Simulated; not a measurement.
# CuBr2, PBE: a self-consistent calculation at fixed positions

Program: an electronic-structure code (development build), plane waves with its own PAW datasets. The cell is a known structure type with other elements put in, then strained and with its atoms displaced. It was generated, and needn't be a real material.

## Input

Lengths are in Å, energies in eV and positions fractional. Keys for the starting density, mixing and convergence are left out.

```yaml
crystal:
  lattice:
    - [-0.007621, 3.441781, 0.008091]
    - [3.601896, -1.728863, 0.011933]
    - [0.161407, 1.706304, -6.110944]
  atoms:
    - { symbol: Cu, position: [0.969179, 0.936826, 0.997698] }
    - { symbol: Br, position: [0.453358, 0.831242, 0.794948] }
    - { symbol: Br, position: [0.544331, 0.188248, 0.206962] }
kpoints:
  mp_grid: { grid: [6, 5, 3], shift: [0.5, 0.5, 0.0] }
magnetization:
  spin_polarized: false
scf:
  occupations: { method: fermi_dirac }
  lower_state_search: "off"
hamiltonian:
  pseudopotentials: { kind: paw }
  xc: pbe
basis:
  ecutwfc: 420
```

## Result

- Free energy: -12191.0507 eV per cell, -4063.6836 eV per atom (its zero depends on the PAW datasets)
- Energy extrapolated to zero smearing: -12191.0098 eV per cell
- Valence electrons: 33
- k-points at the start of the run: 45
- Spin: not polarised

Electrons near each atom are the smooth valence density's integral over a sphere (radii in Å: Cu 1.40, Br 1.40). The spheres may overlap, only waves up to 11 Å⁻¹ are summed, and the values aren't ionic charges.

| Atom | Electrons |
|---|---|
| Cu 1 | 19.22 |
| Br 2 | 6.51 |
| Br 3 | 6.21 |

Long-wave Fourier components of the smooth valence density, as the integral over the cell of the density times exp(-iG·r), in electrons:

| h k l | d, Å | Re | Im |
|---|---|---|---|
| 0 0 1 | 6.116 | 20.6 | 0.25 |
| 0 1 0 | 3.597 | 17.6 | 5.79 |
| 0 1 1 | 3.132 | 9.02 | 6.19 |
| 0 1 -1 | 3.071 | 19.3 | 5.16 |
| 0 0 2 | 3.058 | 9.69 | 0.52 |
| 1 -1 0 | 3.024 | 10.3 | -3.22 |
| 1 0 1 | 3.009 | 14.3 | 2.98 |
| 1 -1 1 | 3.004 | 9.12 | -3.05 |
| 1 0 0 | 3.001 | 8.75 | 2.73 |
| 1 -1 -1 | 2.490 | 14.9 | -2.73 |
| 1 0 2 | 2.474 | 16.4 | 2.91 |
| 1 0 -1 | 2.461 | 11.0 | 2.31 |
| 1 -1 2 | 2.456 | 13.6 | -2.25 |
| 0 1 2 | 2.356 | 8.90 | 5.51 |

This state isn't known to be the ground state.
